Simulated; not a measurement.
# Co2Te2Rb2, r2SCAN: a self-consistent calculation at fixed positions

Program: an electronic-structure code (development build), plane waves with its own PAW datasets. The cell is a known structure type with other elements put in, then strained and with its atoms displaced. It was generated, and needn't be a real material.

## Input

Lengths are in Å, energies in eV and positions fractional. Keys for the starting density, mixing and convergence are left out.

```yaml
crystal:
  lattice:
    - [4.479657, 0.019212, -0.075245]
    - [0.019212, 4.485338, 0.032569]
    - [-0.140314, 0.060733, 8.351177]
  atoms:
    - { symbol: Co, position: [0.980743, 0.011909, 0.018468] }
    - { symbol: Co, position: [0.504806, 0.51023, 0.019327] }
    - { symbol: Te, position: [0.983849, 0.469167, 0.180437] }
    - { symbol: Te, position: [0.509268, 0.994793, 0.817378] }
    - { symbol: Rb, position: [0.983308, 0.501808, 0.646323] }
    - { symbol: Rb, position: [0.480731, 0.986214, 0.321252] }
kpoints:
  mp_grid: { grid: [4, 4, 2], shift: [0.5, 0.0, 0.0] }
magnetization:
  spin_polarized: false
scf:
  occupations: { method: fermi_dirac }
  lower_state_search: "off"
hamiltonian:
  pseudopotentials: { kind: paw }
  xc: r2scan
basis:
  ecutwfc: 500
```

## Result

- Free energy: -30808.7855 eV per cell, -5134.7976 eV per atom (its zero depends on the PAW datasets)
- Energy extrapolated to zero smearing: -30808.6401 eV per cell
- Valence electrons: 84
- k-points at the start of the run: 16
- Spin: not polarised

Electrons near each atom are the smooth valence density's integral over a sphere (radii in Å: Co 1.39, Te 1.40, Rb 1.40). The spheres may overlap, only waves up to 11 Å⁻¹ are summed, and the values aren't ionic charges.

| Atom | Electrons |
|---|---|
| Co 1 | 16.41 |
| Co 2 | 16.39 |
| Te 3 | 14.28 |
| Te 4 | 14.16 |
| Rb 5 | 7.49 |
| Rb 6 | 7.52 |

Long-wave Fourier components of the smooth valence density, as its integral over the cell times exp(-iG·r), in electrons:

| h k l | d, Å | Re | Im |
|---|---|---|---|
| 0 0 1 | 8.347 | 36.6 | -4.61 |
| 0 1 0 | 4.485 | 0.23 | -1.55 |
| 1 0 0 | 4.478 | -0.17 | 4.10 |
| 0 0 2 | 4.173 | 7.09 | -8.09 |
| 1 0 -1 | 4.002 | -0.57 | 14.4 |
| 0 1 1 | 3.975 | -1.06 | 10.3 |
| 0 1 -1 | 3.927 | 2.89 | -12.6 |
| 1 0 1 | 3.892 | -1.27 | -8.58 |
| 1 1 0 | 3.183 | -2.31 | -4.63 |
| 1 -1 0 | 3.155 | -2.80 | 4.12 |
| 1 0 -2 | 3.106 | 0.09 | 23.0 |
| 0 1 2 | 3.078 | -3.74 | 22.5 |
| 0 1 -2 | 3.033 | 0.10 | -21.0 |
| 1 0 2 | 3.003 | 3.24 | -20.0 |

This state isn't known to be the ground state.
